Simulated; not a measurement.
# SnK2Cl5, r2SCAN: a self-consistent calculation at fixed positions

Program: an electronic-structure code (development build), plane waves with its own PAW datasets. The cell is a crystal's, with a point defect. It was generated, and needn't be a real material.

## Input

Lengths are in Å, energies in eV and positions fractional. Keys for the starting density, mixing and convergence are left out.

```yaml
crystal:
  lattice:
    - [-0.001072, 4.775203, 4.877096]
    - [4.855484, -0.008902, 4.884925]
    - [4.813579, 4.741127, 0.033003]
  atoms:
    - { symbol: Sn, position: [0.006616, 0.007075, 0.995161] }
    - { symbol: K, position: [0.259749, 0.224905, 0.241179] }
    - { symbol: K, position: [0.762886, 0.751895, 0.735118] }
    - { symbol: Cl, position: [0.757324, 0.224802, 0.258471] }
    - { symbol: Cl, position: [0.25316, 0.737259, 0.227087] }
    - { symbol: Cl, position: [0.248349, 0.754649, 0.772462] }
    - { symbol: Cl, position: [0.760415, 0.243183, 0.771512] }
    - { symbol: Cl, position: [0.799216, 0.742441, 0.233388] }
kpoints:
  mp_grid: { grid: [3, 3, 3], shift: [0.5, 0.5, 0.0] }
magnetization:
  spin_polarized: false
scf:
  occupations: { method: fermi_dirac, width: 0.0315 }
  lower_state_search: "off"
hamiltonian:
  pseudopotentials: { kind: paw }
  xc: r2scan
basis:
  ecutwfc: 500
```

## Result

- Free energy: -14552.0997 eV per cell, -1819.0125 eV per atom (its zero depends on the PAW datasets)
- Energy extrapolated to zero smearing: -14552.0918 eV per cell
- Valence electrons: 67
- k-points at the start of the run: 14
- Spin: not polarised

Electrons near each atom are the smooth valence density's integral over a sphere (radii in Å: Sn 1.40, K 1.40, Cl 1.28). The spheres may overlap, only waves up to 11 Å⁻¹ are summed, and the values aren't ionic charges.

| Atom | Electrons |
|---|---|
| Sn 1 | 12.76 |
| K 2 | 7.79 |
| K 3 | 7.79 |
| Cl 4 | 6.31 |
| Cl 5 | 6.34 |
| Cl 6 | 6.34 |
| Cl 7 | 6.36 |
| Cl 8 | 6.35 |

Long-wave Fourier components of the smooth valence density, as its integral over the cell times exp(-iG·r), in electrons:

| h k l | d, Å | Re | Im |
|---|---|---|---|
| 0 1 0 | 5.588 | 13.3 | 5.50 |
| 1 0 0 | 5.577 | 13.9 | 4.99 |
| 1 1 1 | 5.574 | 14.6 | 4.97 |
| 0 0 1 | 5.524 | 13.8 | -5.50 |
| 1 1 0 | 4.864 | 13.8 | 1.10 |
| 0 1 1 | 4.835 | 2.70 | -0.29 |
| 1 0 1 | 4.762 | 2.61 | -2.09 |
| 1 2 1 | 3.444 | 15.6 | 1.73 |
| 1 0 -1 | 3.415 | 16.1 | -1.67 |
| 2 1 1 | 3.412 | 16.4 | 0.63 |
| 1 -1 0 | 3.408 | 7.37 | -1.45 |
| 0 1 -1 | 3.394 | 15.7 | 0.35 |
| 1 1 2 | 3.378 | 8.13 | 2.22 |
| 2 2 1 | 2.935 | 10.8 | -4.18 |

This state isn't known to be the ground state.
